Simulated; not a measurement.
# Y2F2O2, r2SCAN: a self-consistent calculation at fixed positions

Program: an electronic-structure code (development build), plane waves with its own PAW datasets. The cell is disordered. It was generated, and needn't be a real material.

## Input

Lengths are in Å, energies in eV and positions fractional. Keys for the starting density, mixing and convergence are left out.

```yaml
crystal:
  lattice:
    - [4.075261, -0.31216, -0.543417]
    - [-0.058084, 3.997535, 0.088502]
    - [0.165724, -0.415392, 4.997689]
  atoms:
    - { symbol: "Y", position: [0.645067, 0.506421, 0.282025] }
    - { symbol: "Y", position: [0.11697, 0.720051, 0.826882] }
    - { symbol: F, position: [0.655942, 0.010303, 0.944626] }
    - { symbol: F, position: [0.99156, 0.05284, 0.298544] }
    - { symbol: O, position: [0.811237, 0.176162, 0.660229] }
    - { symbol: O, position: [0.416389, 0.238628, 0.697269] }
kpoints:
  mp_grid: { grid: [5, 5, 4], shift: [0.0, 0.0, 0.5] }
magnetization:
  spin_polarized: false
scf:
  occupations: { method: fermi_dirac }
  lower_state_search: "off"
hamiltonian:
  pseudopotentials: { kind: paw }
  xc: r2scan
basis:
  ecutwfc: 500
```

## Result

- Free energy: -10473.9449 eV per cell, -1745.6575 eV per atom (its zero depends on the PAW datasets)
- Energy extrapolated to zero smearing: -10473.9014 eV per cell
- Valence electrons: 48
- k-points at the start of the run: 50
- Spin: not polarised

Electrons near each atom are the smooth valence density's integral over a sphere (radii in Å: Y 1.40, F 0.96, O 0.95). The spheres may overlap, only waves up to 11 Å⁻¹ are summed, and the values aren't ionic charges.

| Atom | Electrons |
|---|---|
| Y 1 | 8.76 |
| Y 2 | 8.84 |
| F 3 | 6.83 |
| F 4 | 6.74 |
| O 5 | 5.60 |
| O 6 | 5.58 |

Long-wave Fourier components of the smooth valence density, as the integral over the cell of the density times exp(-iG·r), in electrons:

| h k l | d, Å | Re | Im |
|---|---|---|---|
| 0 0 1 | 4.984 | 1.51 | 4.92 |
| 1 0 0 | 4.085 | 1.36 | 8.18 |
| 0 1 0 | 3.972 | 6.41 | -5.14 |
| 1 0 -1 | 3.324 | -6.93 | 1.73 |
| 0 1 -1 | 3.218 | 1.53 | 3.14 |
| 1 0 1 | 3.017 | 2.76 | -1.75 |
| 0 1 1 | 3.005 | 4.69 | 9.43 |
| 1 -1 0 | 3.000 | 0.01 | -1.24 |
| 1 1 0 | 2.716 | 9.33 | 7.10 |
| 1 -1 -1 | 2.593 | -6.06 | 14.2 |
| 1 -1 1 | 2.549 | -5.11 | -9.22 |
| 1 1 -1 | 2.508 | 7.81 | 10.3 |
| 0 0 2 | 2.492 | -11.1 | 5.07 |
| 1 1 1 | 2.279 | -15.3 | 0.74 |

This state isn't known to be the ground state.
